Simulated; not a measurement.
# Co2Sb2S2, HSE06: a self-consistent calculation at fixed positions

Program: an electronic-structure code (development build), plane waves with its own PAW datasets. The cell matches entry 9004093 of the Crystallography Open Database, at 0.992 times its volume per atom.

## Input

Lengths are in Å, energies in eV and positions fractional. Keys for the starting density, mixing and convergence are left out.

```yaml
crystal:
  lattice:
    - [4.8592219, 0.0, 0.0]
    - [0.0, 5.83545384, 0.0]
    - [0.0, 0.0, 3.59779861]
  atoms:
    - { symbol: Co, position: [0.2806, 0.0, 0.0], spin: 3.0 }
    - { symbol: Co, position: [0.7194, 0.5, 0.5], spin: 3.0 }
    - { symbol: Sb, position: [0.0412, 0.374, 0.0] }
    - { symbol: Sb, position: [0.9588, 0.874, 0.5] }
    - { symbol: S, position: [0.454, 0.6337, 0.0] }
    - { symbol: S, position: [0.546, 0.1337, 0.5] }
kpoints:
  mp_grid: { grid: [2, 2, 3], shift: [0, 0, 0] }
magnetization:
  spin_polarized: true
scf:
  occupations: { method: fermi_dirac, width: 0.0226 }
hamiltonian:
  pseudopotentials: { kind: paw }
  xc: hse06
basis:
  ecutwfc: 420
```

## Result

The hybrid ran on the mesh above. Its free energy and density were then corrected to a 4×3×5 mesh, by adding the change that a PBE run showed between the two meshes.

- Free energy: -25032.8245 eV per cell, -4172.1374 eV per atom (its zero depends on the PAW datasets)
- Valence electrons: 76
- k-points at the start of the run: 8
- Spin: collinear, with every site's spin moment under 0.01 μB

Electrons near each atom are the smooth valence density's integral over a sphere (radii in Å: Co 1.39, Sb 1.40, S 1.32). The spheres may overlap, only waves up to 11 Å⁻¹ are summed, and the values aren't ionic charges.

| Atom | Electrons |
|---|---|
| Co 1 | 17.16 |
| Co 2 | 17.16 |
| Sb 3 | 13.24 |
| Sb 4 | 13.24 |
| S 5 | 5.47 |
| S 6 | 5.47 |

Long-wave Fourier components of the smooth valence density, as its integral over the cell times exp(-iG·r), in electrons:

| h k l | d, Å | Re | Im |
|---|---|---|---|
| 1 0 0 | 4.859 | 8.90 | 0.00 |
| 1 1 0 | 3.734 | -2.30 | -22.4 |
| 1 -1 0 | 3.734 | 2.30 | -22.4 |
| 0 1 1 | 3.062 | 9.38 | -8.83 |
| 0 1 -1 | 3.062 | 9.38 | -8.83 |
| 0 2 0 | 2.918 | 24.2 | 12.4 |
| 1 0 1 | 2.892 | 0.00 | -30.2 |
| 1 0 -1 | 2.892 | 0.00 | -30.2 |
| 1 1 1 | 2.591 | -12.4 | -13.4 |
| 1 1 -1 | 2.591 | -12.4 | -13.4 |
| 1 -1 1 | 2.591 | -12.4 | 13.4 |
| 1 -1 -1 | 2.591 | -12.4 | 13.4 |
| 1 2 0 | 2.501 | -4.05 | 17.9 |
| 1 -2 0 | 2.501 | -4.05 | -17.9 |

This state isn't known to be the ground state. A hybrid can settle in a wrong state on a partly filled d or f shell, so these values are doubtful.
